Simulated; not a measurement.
# Cl2Bi4Ag2, PBEsol: a self-consistent calculation at fixed positions

Program: an electronic-structure code (development build), plane waves with its own PAW datasets. The cell is a known structure type with other elements put in, then strained and with its atoms displaced. It was generated, and needn't be a real material.

## Input

Lengths are in Å, energies in eV and positions fractional. Keys for the starting density, mixing and convergence are left out.

```yaml
crystal:
  lattice:
    - [4.275932, -0.013616, -0.020835]
    - [-0.013616, 4.337107, -0.023072]
    - [-0.051063, -0.056546, 10.562074]
  atoms:
    - { symbol: Cl, position: [0.302299, 0.256754, 0.324885] }
    - { symbol: Cl, position: [0.823485, 0.737949, 0.718039] }
    - { symbol: Bi, position: [0.230405, 0.31455, 0.807725] }
    - { symbol: Bi, position: [0.751502, 0.756082, 0.173824] }
    - { symbol: Ag, position: [0.711145, 0.310791, 0.974247] }
    - { symbol: Ag, position: [0.27859, 0.68119, 0.975241] }
    - { symbol: Bi, position: [0.730318, 0.348366, 0.501123] }
    - { symbol: Bi, position: [0.225085, 0.776769, 0.505053] }
kpoints:
  mp_grid: { grid: [4, 4, 2], shift: [0.0, 0.0, 0.5] }
magnetization:
  spin_polarized: false
scf:
  occupations: { method: cold, width: 0.2261 }
  lower_state_search: "off"
hamiltonian:
  pseudopotentials: { kind: paw }
  xc: pbesol
basis:
  ecutwfc: 420
```

## Result

- Free energy: -66130.9198 eV per cell, -8266.3650 eV per atom (its zero depends on the PAW datasets)
- Energy extrapolated to zero smearing: -66130.9212 eV per cell
- Valence electrons: 112
- k-points at the start of the run: 16
- Spin: not polarised

Electrons near each atom are the smooth valence density's integral over a sphere (radii in Å: Cl 1.28, Bi 1.40, Ag 1.40). The spheres may overlap, only waves up to 11 Å⁻¹ are summed, and the values aren't ionic charges.

| Atom | Electrons |
|---|---|
| Cl 1 | 6.23 |
| Cl 2 | 6.22 |
| Bi 3 | 12.99 |
| Bi 4 | 12.72 |
| Ag 5 | 18.22 |
| Ag 6 | 18.34 |
| Bi 7 | 12.92 |
| Bi 8 | 12.90 |

Long-wave Fourier components of the smooth valence density, as its integral over the cell times exp(-iG·r), in electrons:

| h k l | d, Å | Re | Im |
|---|---|---|---|
| 0 0 1 | 10.561 | 15.2 | 7.57 |
| 0 0 2 | 5.281 | 30.8 | 9.79 |
| 0 1 0 | 4.337 | -21.0 | 2.32 |
| 1 0 0 | 4.276 | -4.11 | -0.35 |
| 0 1 -1 | 4.027 | -17.4 | 6.64 |
| 0 1 1 | 3.997 | 0.12 | -5.54 |
| 1 0 -1 | 3.977 | -16.1 | -1.48 |
| 1 0 1 | 3.950 | 4.58 | 5.49 |
| 0 0 3 | 3.520 | -4.33 | 8.10 |
| 0 1 -2 | 3.369 | -29.1 | 7.00 |
| 1 0 -2 | 3.339 | -23.6 | 3.16 |
| 0 1 2 | 3.334 | 6.71 | -5.03 |
| 1 0 2 | 3.307 | 9.78 | -2.63 |
| 1 -1 0 | 3.055 | -12.6 | -6.63 |

This state isn't known to be the ground state.
